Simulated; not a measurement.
# K2MnSe2O6, r2SCAN +U: a self-consistent calculation at fixed positions

Program: an electronic-structure code (development build), plane waves with its own PAW datasets. The cell matches entry 2001032 of the Crystallography Open Database, at 1.024 times its volume per atom.

## Input

Lengths are in Å, energies in eV and positions fractional. Keys for the starting density, mixing and convergence are left out.

```yaml
crystal:
  lattice:
    - [2.83028389, 1.63406428, 6.27282649]
    - [-2.83028389, 1.63406428, 6.27282649]
    - [0.0, -3.26812856, 6.27282649]
  atoms:
    - { symbol: K, position: [0.19504, 0.19504, 0.19504] }
    - { symbol: K, position: [0.80496, 0.80496, 0.80496] }
    - { symbol: Mn, position: [0.0, 0.0, 0.0] }
    - { symbol: Se, position: [0.62803, 0.62803, 0.62803] }
    - { symbol: Se, position: [0.37197, 0.37197, 0.37197] }
    - { symbol: O, position: [0.74849, 0.27419, 0.74849] }
    - { symbol: O, position: [0.74849, 0.74849, 0.27419] }
    - { symbol: O, position: [0.27419, 0.74849, 0.74849] }
    - { symbol: O, position: [0.25151, 0.72581, 0.25151] }
    - { symbol: O, position: [0.72581, 0.25151, 0.25151] }
    - { symbol: O, position: [0.25151, 0.25151, 0.72581] }
kpoints:
  mp_grid: { grid: [4, 4, 4], shift: [0.0, 0.0, 0.0] }
magnetization:
  spin_polarized: true
scf:
  occupations: { method: methfessel_paxton, width: 0.1592 }
hamiltonian:
  pseudopotentials: { kind: paw }
  xc: r2scan
  hubbard:
    projectors: all-electron-ortho-atomic
    sites: [{ species: Mn, l: d, u_eff: 5.93 }]
basis:
  ecutwfc: 500
```

## Result

- Free energy: -21357.1053 eV per cell, -1941.5550 eV per atom (its zero depends on the PAW datasets)
- Energy extrapolated to zero smearing: -21357.1053 eV per cell
- Valence electrons: 101
- k-points at the start of the run: 13
- Spin: collinear
- Total spin moment of the cell: about 5.0 μB

Electrons near each atom are the smooth valence density's integral over a sphere (radii in Å: K 1.40, Mn 1.40, Se 1.40, O 0.95). The spheres may overlap, only waves up to 11 Å⁻¹ are summed, and the values aren't ionic charges. The spin moments are the program's own, from other spheres that don't overlap.

| Atom | Electrons | Spin moment, μB |
|---|---|---|
| K 1 | 7.83 | 0.00 |
| K 2 | 7.83 | 0.00 |
| Mn 3 | 13.87 | 4.39 |
| Se 4 | 16.83 | 0.00 |
| Se 5 | 16.83 | 0.00 |
| O 6 | 5.77 | 0.01 |
| O 7 | 5.77 | 0.01 |
| O 8 | 5.77 | 0.01 |
| O 9 | 5.77 | 0.01 |
| O 10 | 5.77 | 0.01 |
| O 11 | 5.77 | 0.01 |

Eigenvalues of the Hubbard occupation matrices (spin up; spin down):

- Mn 3 3d: 0.99 0.99 1.00 1.00 1.00; 0.01 0.02 0.02 0.06 0.06

Long-wave Fourier components of the smooth valence density, as its integral over the cell times exp(-iG·r), in electrons:

| h k l | d, Å | Re | Im |
|---|---|---|---|
| 1 1 1 | 6.273 | 26.1 | 0.00 |
| 0 0 1 | 4.744 | -2.98 | 0.00 |
| 1 0 0 | 4.744 | -2.98 | 0.00 |
| 0 1 0 | 4.744 | -2.98 | 0.00 |
| 1 0 1 | 4.348 | 11.5 | 0.00 |
| 0 1 1 | 4.348 | 11.5 | 0.00 |
| 1 1 0 | 4.348 | 11.5 | 0.00 |
| 1 1 2 | 3.394 | -19.4 | 0.00 |
| 2 1 1 | 3.394 | -19.4 | 0.00 |
| 1 2 1 | 3.394 | -19.4 | 0.00 |
| 2 2 2 | 3.136 | -8.49 | 0.00 |
| 1 2 2 | 2.985 | 37.2 | 0.00 |
| 2 1 2 | 2.985 | 37.2 | 0.00 |
| 2 2 1 | 2.985 | 37.2 | 0.00 |

This state isn't known to be the ground state.
